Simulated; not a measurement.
# Si3C2Y2, r2SCAN: a self-consistent calculation at fixed positions

Program: an electronic-structure code (development build), plane waves with its own PAW datasets. The cell is a known structure type with other elements put in, at an estimated volume. It was generated, and needn't be a real material.

## Input

Lengths are in Å, energies in eV and positions fractional. Keys for the starting density, mixing and convergence are left out.

```yaml
crystal:
  lattice:
    - [3.766912, 0.0, 0.0]
    - [1.883456, -7.61403, 0.0]
    - [0.0, 0.0, -4.016933]
  atoms:
    - { symbol: Si, position: [0.0, 0.0, 0.0] }
    - { symbol: C, position: [0.1048, 0.7904, 0.0] }
    - { symbol: C, position: [0.8952, 0.2096, 0.0] }
    - { symbol: Si, position: [0.2175, 0.565, 0.0] }
    - { symbol: Si, position: [0.7825, 0.435, 0.0] }
    - { symbol: "Y", position: [0.36452, 0.27096, 0.5] }
    - { symbol: "Y", position: [0.63548, 0.72904, 0.5] }
kpoints:
  mp_grid: { grid: [5, 3, 5], shift: [0.0, 0.0, 0.0] }
magnetization:
  spin_polarized: false
scf:
  occupations: { method: gaussian, width: 0.015 }
  lower_state_search: "off"
hamiltonian:
  pseudopotentials: { kind: paw }
  xc: r2scan
basis:
  ecutwfc: 500
```

## Result

- Free energy: -10139.4413 eV per cell, -1448.4916 eV per atom (its zero depends on the PAW datasets)
- Energy extrapolated to zero smearing: -10139.4409 eV per cell
- Valence electrons: 42
- k-points at the start of the run: 24
- Spin: not polarised

Electrons near each atom are the smooth valence density's integral over a sphere (radii in Å: Si 1.40, C 1.06, Y 1.40). The spheres may overlap, only waves up to 11 Å⁻¹ are summed, and the values aren't ionic charges.

| Atom | Electrons |
|---|---|
| Si 1 | 4.77 |
| C 2 | 4.24 |
| C 3 | 4.24 |
| Si 4 | 4.57 |
| Si 5 | 4.57 |
| Y 6 | 8.86 |
| Y 7 | 8.86 |

Long-wave Fourier components of the smooth valence density, as its integral over the cell times exp(-iG·r), in electrons:

| h k l | d, Å | Re | Im |
|---|---|---|---|
| 0 1 0 | 7.614 | -3.46 | 0.00 |
| 0 0 1 | 4.017 | -1.78 | 0.00 |
| 0 2 0 | 3.807 | -13.5 | 0.00 |
| 1 0 0 | 3.657 | -1.51 | 0.00 |
| 1 1 0 | 3.657 | -1.52 | 0.00 |
| 0 1 1 | 3.553 | 1.64 | 0.00 |
| 0 1 -1 | 3.553 | 1.64 | 0.00 |
| 1 2 0 | 3.025 | 6.65 | 0.00 |
| 1 -1 0 | 3.025 | 6.64 | 0.00 |
| 0 2 1 | 2.763 | 7.03 | 0.00 |
| 0 2 -1 | 2.763 | 7.03 | 0.00 |
| 1 0 1 | 2.704 | 10.6 | 0.00 |
| 1 0 -1 | 2.704 | 10.6 | 0.00 |
| 1 1 1 | 2.704 | 10.6 | 0.00 |

This state isn't known to be the ground state.
